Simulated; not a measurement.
# Yb2Fe4, r2SCAN: a self-consistent calculation at fixed positions

Program: an electronic-structure code (development build), plane waves with its own PAW datasets. The cell is strained, with displaced atoms. It was generated, and needn't be a real material.

## Input

Lengths are in Å, energies in eV and positions fractional. Keys for the starting density, mixing and convergence are left out.

```yaml
crystal:
  lattice:
    - [0.016789, 3.63132, 3.66091]
    - [3.66565, 0.000296, 3.677402]
    - [3.645012, 3.627176, 0.020933]
  atoms:
    - { symbol: Yb, position: [0.010857, 0.000363, 0.989139] }
    - { symbol: Yb, position: [0.239704, 0.259603, 0.247263] }
    - { symbol: Fe, position: [0.611145, 0.636422, 0.608191] }
    - { symbol: Fe, position: [0.10959, 0.620308, 0.633539] }
    - { symbol: Fe, position: [0.622325, 0.629577, 0.130042] }
    - { symbol: Fe, position: [0.622848, 0.139518, 0.604347] }
kpoints:
  mp_grid: { grid: [4, 4, 4], shift: [0.0, 0.0, 0.0] }
magnetization:
  spin_polarized: false
scf:
  occupations: { method: tetrahedron }
  lower_state_search: standard
hamiltonian:
  pseudopotentials: { kind: paw }
  xc: r2scan
basis:
  ecutwfc: 500
```

## Result

- Free energy: -45550.9135 eV per cell, -7591.8189 eV per atom (its zero depends on the PAW datasets)
- Valence electrons: 112
- k-points at the start of the run: 36
- Spin: not polarised

Electrons near each atom are the smooth valence density's integral over a sphere (radii in Å: Yb 1.40, Fe 1.40). The spheres may overlap, only waves up to 11 Å⁻¹ are summed, and the values aren't ionic charges.

| Atom | Electrons |
|---|---|
| Yb 1 | 22.18 |
| Yb 2 | 22.19 |
| Fe 3 | 15.72 |
| Fe 4 | 15.73 |
| Fe 5 | 15.73 |
| Fe 6 | 15.71 |

Long-wave Fourier components of the smooth valence density, as its integral over the cell times exp(-iG·r), in electrons:

| h k l | d, Å | Re | Im |
|---|---|---|---|
| 1 1 1 | 4.223 | -0.38 | 0.75 |
| 0 1 0 | 4.223 | -0.93 | -0.64 |
| 1 0 0 | 4.198 | 1.44 | -1.91 |
| 0 0 1 | 4.191 | -1.16 | -1.27 |
| 1 1 0 | 3.659 | -0.62 | -1.50 |
| 0 1 1 | 3.647 | 0.38 | 1.97 |
| 1 0 1 | 3.629 | 3.95 | -1.14 |
| 1 2 1 | 2.596 | 29.7 | -0.45 |
| 2 1 1 | 2.578 | 29.9 | -3.28 |
| 0 1 -1 | 2.575 | 29.6 | -0.93 |
| 1 -1 0 | 2.574 | 29.4 | 1.17 |
| 1 1 2 | 2.571 | 29.6 | 2.07 |
| 1 0 -1 | 2.570 | 29.5 | -4.77 |
| 2 2 1 | 2.211 | 28.6 | -24.5 |

This state isn't known to be the ground state.
